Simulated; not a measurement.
# Lu4In4Na4, PBE: a self-consistent calculation at fixed positions

Program: an electronic-structure code (development build), plane waves with its own PAW datasets. The cell is disordered. It was generated, and needn't be a real material.

## Input

Lengths are in Å, energies in eV and positions fractional. Keys for the starting density, mixing and convergence are left out.

```yaml
crystal:
  lattice:
    - [6.304031, 0.317132, 0.840797]
    - [0.873476, 7.221474, -1.880217]
    - [0.259435, 0.402101, 6.213165]
  atoms:
    - { symbol: Lu, position: [0.108153, 0.391091, 0.198036] }
    - { symbol: Lu, position: [0.35327, 0.72353, 0.181915] }
    - { symbol: Lu, position: [0.899006, 0.734728, 0.04513] }
    - { symbol: Lu, position: [0.560554, 0.255859, 0.590234] }
    - { symbol: In, position: [0.895463, 0.775951, 0.507823] }
    - { symbol: In, position: [0.627085, 0.622036, 0.750414] }
    - { symbol: In, position: [0.481599, 0.889113, 0.579158] }
    - { symbol: In, position: [0.220568, 0.09755, 0.412666] }
    - { symbol: Na, position: [0.614145, 0.065041, 0.971836] }
    - { symbol: Na, position: [0.112258, 0.030737, 0.892046] }
    - { symbol: Na, position: [0.958342, 0.357044, 0.753774] }
    - { symbol: Na, position: [0.246258, 0.601775, 0.620308] }
kpoints:
  mp_grid: { grid: [3, 3, 3], shift: [0.0, 0.0, 0.0] }
magnetization:
  spin_polarized: false
scf:
  occupations: { method: fermi_dirac }
  lower_state_search: "off"
hamiltonian:
  pseudopotentials: { kind: paw }
  xc: pbe
basis:
  ecutwfc: 420
```

## Result

- Free energy: -87258.8733 eV per cell, -7271.5728 eV per atom (its zero depends on the PAW datasets)
- Energy extrapolated to zero smearing: -87258.7356 eV per cell
- Valence electrons: 188
- k-points at the start of the run: 14
- Spin: not polarised

Electrons near each atom are the smooth valence density's integral over a sphere (radii in Å: Lu 1.40, In 1.40, Na 1.40). The spheres may overlap, only waves up to 11 Å⁻¹ are summed, and the values aren't ionic charges.

| Atom | Electrons |
|---|---|
| Lu 1 | 22.89 |
| Lu 2 | 23.02 |
| Lu 3 | 23.02 |
| Lu 4 | 22.87 |
| In 5 | 11.78 |
| In 6 | 11.92 |
| In 7 | 11.95 |
| In 8 | 11.74 |
| Na 9 | 8.43 |
| Na 10 | 8.51 |
| Na 11 | 8.60 |
| Na 12 | 8.67 |

Long-wave Fourier components of the smooth valence density, as its integral over the cell times exp(-iG·r), in electrons:

| h k l | d, Å | Re | Im |
|---|---|---|---|
| 0 1 0 | 7.282 | -8.85 | 22.1 |
| 1 0 0 | 6.180 | 1.23 | -13.9 |
| 0 0 1 | 5.997 | -2.72 | -4.28 |
| 0 1 -1 | 5.197 | -21.0 | 16.3 |
| 1 1 0 | 5.157 | -21.8 | 7.17 |
| 1 0 1 | 4.826 | -4.56 | -17.1 |
| 1 -1 0 | 4.365 | -10.1 | -1.44 |
| 0 1 1 | 4.214 | 7.93 | 30.3 |
| 1 -1 1 | 4.097 | 28.9 | 20.5 |
| 1 1 1 | 3.953 | -8.86 | 9.31 |
| 1 0 -1 | 3.921 | 61.0 | 23.7 |
| 1 1 -1 | 3.868 | -6.56 | -14.0 |
| 0 2 0 | 3.641 | -43.0 | -3.34 |
| 0 2 -1 | 3.451 | -5.76 | -18.1 |

This state isn't known to be the ground state.
